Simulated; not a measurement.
# I8, r2SCAN: a self-consistent calculation at fixed positions

Program: an electronic-structure code (development build), plane waves with its own PAW datasets. The cell is a known structure type with other elements put in, at an estimated volume, with no exact symmetry. It was generated, and needn't be a real material.

## Input

Lengths are in Å, energies in eV and positions fractional. Keys for the starting density, mixing and convergence are left out.

```yaml
crystal:
  lattice:
    - [6.36279942, -0.08105333, 0.0003473]
    - [-2.97051694, 7.69290843, 4.6503416]
    - [1.02289823, -3.9152286, 4.6442496]
  atoms:
    - { symbol: I, position: [0.017503, 0.17586, 0.865138] }
    - { symbol: I, position: [0.982162, 0.824791, 0.21021] }
    - { symbol: I, position: [0.300256, 0.174872, 0.177606] }
    - { symbol: I, position: [0.765915, 0.883694, 0.83292] }
    - { symbol: I, position: [0.275187, 0.44243, 0.724846] }
    - { symbol: I, position: [0.710843, 0.543139, 0.240641] }
    - { symbol: I, position: [0.223657, 0.818056, 0.469407] }
    - { symbol: I, position: [0.737293, 0.176889, 0.510936] }
kpoints:
  mp_grid: { grid: [3, 2, 3], shift: [0.5, 0.0, 0.0] }
magnetization:
  spin_polarized: false
scf:
  occupations: { method: fermi_dirac }
  lower_state_search: "off"
hamiltonian:
  pseudopotentials: { kind: paw }
  xc: r2scan
basis:
  ecutwfc: 500
```

## Result

- Free energy: -60221.0388 eV per cell, -7527.6298 eV per atom (its zero depends on the PAW datasets)
- Energy extrapolated to zero smearing: -60221.0281 eV per cell
- Valence electrons: 136
- k-points at the start of the run: 10
- Spin: not polarised

Electrons near each atom are the smooth valence density's integral over a sphere (radii in Å: I 1.40). The spheres may overlap, only waves up to 11 Å⁻¹ are summed, and the values aren't ionic charges.

| Atom | Electrons |
|---|---|
| I 1 | 15.01 |
| I 2 | 15.14 |
| I 3 | 15.03 |
| I 4 | 15.14 |
| I 5 | 15.08 |
| I 6 | 15.04 |
| I 7 | 15.21 |
| I 8 | 15.04 |

Long-wave Fourier components of the smooth valence density, as its integral over the cell times exp(-iG·r), in electrons:

| h k l | d, Å | Re | Im |
|---|---|---|---|
| 0 1 0 | 8.852 | 16.6 | -4.82 |
| 0 0 1 | 5.995 | -3.58 | -5.42 |
| 1 0 0 | 5.978 | 21.0 | 0.64 |
| 1 -1 0 | 5.831 | 25.4 | -3.06 |
| 0 1 -1 | 5.357 | -11.0 | -6.53 |
| 1 -1 1 | 4.720 | -21.8 | 4.54 |
| 0 1 1 | 4.646 | 16.1 | -2.93 |
| 1 0 1 | 4.509 | 11.6 | 5.39 |
| 0 2 0 | 4.426 | -16.8 | 3.82 |
| 1 1 0 | 4.382 | 9.12 | 11.6 |
| 1 -2 0 | 4.212 | -26.9 | 2.86 |
| 1 0 -1 | 4.002 | 6.97 | 0.18 |
| 1 -2 1 | 3.890 | 29.3 | 11.7 |
| 0 2 -1 | 3.852 | 19.9 | -11.9 |

This state isn't known to be the ground state.
